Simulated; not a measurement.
# In2NaMnS4, r2SCAN: a self-consistent calculation at fixed positions

Program: an electronic-structure code (development build), plane waves with its own PAW datasets. The cell is a crystal's, with a point defect. It was generated, and needn't be a real material.

## Input

Lengths are in Å, energies in eV and positions fractional. Keys for the starting density, mixing and convergence are left out.

```yaml
crystal:
  lattice:
    - [5.826586, 3.368407, -0.001135]
    - [-1.931023, 3.349056, -0.004053]
    - [1.944739, 1.116112, 6.748006]
  atoms:
    - { symbol: In, position: [0.995769, 0.042372, 0.011808] }
    - { symbol: In, position: [0.517686, 0.543197, 0.984084] }
    - { symbol: Na, position: [0.978037, 0.517266, 0.518439] }
    - { symbol: Mn, position: [0.500511, 0.962571, 0.527532], spin: 4.5 }
    - { symbol: S, position: [0.245298, 0.466136, 0.836191] }
    - { symbol: S, position: [0.760195, 0.977797, 0.743839] }
    - { symbol: S, position: [0.280781, 0.996842, 0.219813] }
    - { symbol: S, position: [0.78206, 0.478239, 0.234342] }
kpoints:
  mp_grid: { grid: [3, 5, 3], shift: [0.0, 0.5, 0.0] }
magnetization:
  spin_polarized: true
scf:
  occupations: { method: fermi_dirac, width: 0.0795 }
hamiltonian:
  pseudopotentials: { kind: paw }
  xc: r2scan
basis:
  ecutwfc: 500
```

## Result

- Free energy: -20244.6377 eV per cell, -2530.5797 eV per atom (its zero depends on the PAW datasets)
- Energy extrapolated to zero smearing: -20244.6018 eV per cell
- Valence electrons: 74
- k-points at the start of the run: 23
- Spin: collinear
- Total spin moment of the cell: about 4.8 μB

Electrons near each atom are the smooth valence density's integral over a sphere (radii in Å: In 1.40, Na 1.40, Mn 1.40, S 1.32). The spheres may overlap, only waves up to 11 Å⁻¹ are summed, and the values aren't ionic charges. The spin moments are the program's own, from other spheres that don't overlap.

| Atom | Electrons | Spin moment, μB |
|---|---|---|
| In 1 | 11.47 | -0.01 |
| In 2 | 11.37 | -0.02 |
| Na 3 | 8.33 | 0.00 |
| Mn 4 | 13.55 | 4.50 |
| S 5 | 5.46 | 0.02 |
| S 6 | 5.36 | 0.00 |
| S 7 | 5.29 | -0.01 |
| S 8 | 5.33 | 0.02 |

Long-wave Fourier components of the smooth valence density, as its integral over the cell times exp(-iG·r), in electrons:

| h k l | d, Å | Re | Im |
|---|---|---|---|
| 0 0 1 | 6.748 | 4.94 | 2.87 |
| 1 0 0 | 6.387 | -4.78 | 2.68 |
| 1 0 1 | 5.604 | 4.20 | -5.60 |
| 1 0 -1 | 4.046 | 5.23 | 0.17 |
| 0 1 0 | 3.866 | 4.22 | 2.87 |
| 1 0 2 | 3.469 | -1.08 | -0.32 |
| 0 0 2 | 3.374 | 22.4 | -4.15 |
| 0 1 -1 | 3.357 | -3.82 | -3.79 |
| 0 1 1 | 3.351 | -6.12 | -3.43 |
| 2 0 1 | 3.319 | -1.42 | -0.18 |
| 1 1 0 | 3.310 | -3.74 | -7.61 |
| 1 -1 0 | 3.305 | -1.92 | 4.59 |
| 2 0 0 | 3.194 | 21.5 | 2.98 |
| 1 -1 1 | 3.182 | 21.0 | 3.62 |

This state isn't known to be the ground state.
